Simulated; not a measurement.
# Cu2S4, r2SCAN +U: a self-consistent calculation at fixed positions

Program: an electronic-structure code (development build), plane waves with its own PAW datasets. The cell is a known structure type with other elements put in, at an estimated volume. It was generated, and needn't be a real material.

## Input

Lengths are in Å, energies in eV and positions fractional. Keys for the starting density, mixing and convergence are left out.

```yaml
crystal:
  lattice:
    - [4.74304085, 0.0, 0.0]
    - [0.0, 5.85843703, 0.0]
    - [0.0, 0.0, 3.54424996]
  atoms:
    - { symbol: Cu, position: [0.0, 0.0, 0.0] }
    - { symbol: Cu, position: [0.5, 0.5, 0.5] }
    - { symbol: S, position: [0.184, 0.385, 0.0] }
    - { symbol: S, position: [0.816, 0.615, 0.0] }
    - { symbol: S, position: [0.684, 0.115, 0.5] }
    - { symbol: S, position: [0.316, 0.885, 0.5] }
kpoints:
  mp_grid: { grid: [4, 3, 5], shift: [0.5, 0.5, 0.5] }
magnetization:
  spin_polarized: false
scf:
  occupations: { method: fermi_dirac }
hamiltonian:
  pseudopotentials: { kind: paw }
  xc: r2scan
  hubbard:
    projectors: all-electron-ortho-atomic
    sites: [{ species: Cu, l: d, u_eff: 5.65 }]
basis:
  ecutwfc: 500
```

## Result

- Free energy: -16884.8325 eV per cell, -2814.1388 eV per atom (its zero depends on the PAW datasets)
- Energy extrapolated to zero smearing: -16884.7945 eV per cell
- Valence electrons: 62
- k-points at the start of the run: 12
- Spin: not polarised

Electrons near each atom are the smooth valence density's integral over a sphere (radii in Å: Cu 1.40, S 1.32). The spheres may overlap, only waves up to 11 Å⁻¹ are summed, and the values aren't ionic charges.

| Atom | Electrons |
|---|---|
| Cu 1 | 18.75 |
| Cu 2 | 18.75 |
| S 3 | 5.32 |
| S 4 | 5.32 |
| S 5 | 5.32 |
| S 6 | 5.32 |

Eigenvalues of the Hubbard occupation matrices (for one spin):

- Cu 1 3d: 0.95 0.95 0.99 0.99 0.99
- Cu 2 3d: 0.95 0.95 0.99 0.99 0.99

Long-wave Fourier components of the smooth valence density, as the integral over the cell of the density times exp(-iG·r), in electrons:

| h k l | d, Å | Re | Im |
|---|---|---|---|
| 1 1 0 | 3.686 | 27.5 | 0.00 |
| 1 -1 0 | 3.686 | 27.5 | 0.00 |
| 0 1 1 | 3.033 | 21.7 | 0.00 |
| 0 1 -1 | 3.033 | 21.7 | 0.00 |
| 0 2 0 | 2.929 | 30.1 | 0.00 |
| 1 0 1 | 2.839 | 32.2 | 0.00 |
| 1 0 -1 | 2.839 | 32.2 | 0.00 |
| 1 1 1 | 2.555 | -4.32 | 0.00 |
| 1 1 -1 | 2.555 | -4.32 | 0.00 |
| 1 -1 1 | 2.555 | 4.32 | 0.00 |
| 1 -1 -1 | 2.555 | 4.32 | 0.00 |
| 1 2 0 | 2.492 | 6.36 | 0.00 |
| 1 -2 0 | 2.492 | -6.36 | 0.00 |
| 2 0 0 | 2.372 | 21.5 | 0.00 |

This state isn't known to be the ground state.
